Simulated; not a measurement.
# Cr2P2, r2SCAN: a self-consistent calculation at fixed positions

Program: an electronic-structure code (development build), plane waves with its own PAW datasets. The cell is a known structure type with other elements put in, at an estimated volume. It was generated, and needn't be a real material.

## Input

Lengths are in Å, energies in eV and positions fractional. Keys for the starting density, mixing and convergence are left out.

```yaml
crystal:
  lattice:
    - [2.50068248, 2.50068248, 0.0]
    - [-2.50068248, 2.50068248, 0.0]
    - [0.0, 0.0, 5.00136497]
  atoms:
    - { symbol: Cr, position: [0.0, 0.0, 0.0], spin: 3.0 }
    - { symbol: Cr, position: [0.5, 0.5, 0.5], spin: 3.0 }
    - { symbol: P, position: [0.0, 0.0, 0.5] }
    - { symbol: P, position: [0.5, 0.5, 0.0] }
kpoints:
  mp_grid: { grid: [5, 5, 4], shift: [0.5, 0.5, 0.0] }
magnetization:
  spin_polarized: true
scf:
  occupations: { method: gaussian, width: 0.0516 }
hamiltonian:
  pseudopotentials: { kind: paw }
  xc: r2scan
basis:
  ecutwfc: 500
```

## Result

- Free energy: -8285.3272 eV per cell, -2071.3318 eV per atom (its zero depends on the PAW datasets)
- Energy extrapolated to zero smearing: -8285.3254 eV per cell
- Valence electrons: 38
- k-points at the start of the run: 18
- Spin: collinear
- Total spin moment of the cell: about 5.9 μB

Electrons near each atom are the smooth valence density's integral over a sphere (radii in Å: Cr 1.40, P 1.39). The spheres may overlap, only waves up to 11 Å⁻¹ are summed, and the values aren't ionic charges. The spin moments are the program's own, from other spheres that don't overlap.

| Atom | Electrons | Spin moment, μB |
|---|---|---|
| Cr 1 | 13.29 | 2.94 |
| Cr 2 | 13.29 | 2.94 |
| P 3 | 4.74 | -0.21 |
| P 4 | 4.74 | -0.21 |

Long-wave Fourier components of the smooth valence density, as the integral over the cell of the density times exp(-iG·r), in electrons:

| h k l | d, Å | Re | Im |
|---|---|---|---|
| 0 1 1 | 2.888 | 15.0 | 0.00 |
| 0 1 -1 | 2.888 | 15.0 | 0.00 |
| 1 0 1 | 2.888 | 15.0 | 0.00 |
| 1 0 -1 | 2.888 | 15.0 | 0.00 |
| 0 0 2 | 2.501 | 18.5 | 0.00 |
| 1 1 0 | 2.501 | 18.5 | 0.00 |
| 1 -1 0 | 2.501 | 18.5 | 0.00 |
| 1 1 2 | 1.768 | 11.5 | 0.00 |
| 1 1 -2 | 1.768 | 11.5 | 0.00 |
| 1 -1 2 | 1.768 | 11.5 | 0.00 |
| 1 -1 -2 | 1.768 | 11.5 | 0.00 |
| 0 2 0 | 1.768 | 11.5 | 0.00 |
| 2 0 0 | 1.768 | 11.5 | 0.00 |
| 0 1 3 | 1.508 | 9.56 | 0.00 |

This state isn't known to be the ground state.
